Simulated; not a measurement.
# TmCd, r2SCAN: a self-consistent calculation at fixed positions

Program: an electronic-structure code (development build), plane waves with its own PAW datasets. The cell is a known structure type with other elements put in, at an estimated volume. It was generated, and needn't be a real material.

## Input

Lengths are in Å, energies in eV and positions fractional. Keys for the starting density, mixing and convergence are left out.

```yaml
crystal:
  lattice:
    - [0.0, 2.949275, 2.949275]
    - [2.949275, 0.0, 2.949275]
    - [2.949275, 2.949275, 0.0]
  atoms:
    - { symbol: Tm, position: [0.0, 0.0, 0.0] }
    - { symbol: Cd, position: [0.5, 0.5, 0.5] }
kpoints:
  mp_grid: { grid: [5, 5, 5], shift: [0.0, 0.0, 0.0] }
magnetization:
  spin_polarized: false
scf:
  occupations: { method: methfessel_paxton, width: 0.0119 }
hamiltonian:
  pseudopotentials: { kind: paw }
  xc: r2scan
basis:
  ecutwfc: 500
```

## Result

- Free energy: -21189.8280 eV per cell, -10594.9140 eV per atom (its zero depends on the PAW datasets)
- Energy extrapolated to zero smearing: -21189.8280 eV per cell
- Valence electrons: 43
- k-points at the start of the run: 63 (the crystal's symmetry wasn't imposed)
- Spin: not polarised

Electrons near each atom are the smooth valence density's integral over a sphere (radii in Å: Tm 1.40, Cd 1.40). The spheres may overlap, only waves up to 11 Å⁻¹ are summed, and the values aren't ionic charges.

| Atom | Electrons |
|---|---|
| Tm 1 | 20.88 |
| Cd 2 | 19.00 |

Long-wave Fourier components of the smooth valence density, as its integral over the cell times exp(-iG·r), in electrons:

| h k l | d, Å | Re | Im |
|---|---|---|---|
| 0 0 1 | 3.405 | 2.30 | 0.00 |
| 0 1 0 | 3.405 | 2.30 | 0.00 |
| 1 0 0 | 3.405 | 2.30 | 0.00 |
| 1 1 1 | 3.405 | 2.29 | 0.00 |
| 0 1 1 | 2.949 | 28.8 | 0.00 |
| 1 0 1 | 2.949 | 28.8 | 0.00 |
| 1 1 0 | 2.949 | 28.8 | 0.00 |
| 0 1 -1 | 2.086 | 21.9 | 0.00 |
| 1 0 -1 | 2.086 | 21.9 | 0.00 |
| 1 1 2 | 2.086 | 21.9 | 0.00 |
| 1 2 1 | 2.086 | 21.9 | 0.00 |
| 1 -1 0 | 2.086 | 21.9 | 0.00 |
| 2 1 1 | 2.086 | 21.9 | 0.00 |
| 0 1 2 | 1.778 | 2.52 | 0.00 |

This state isn't known to be the ground state.
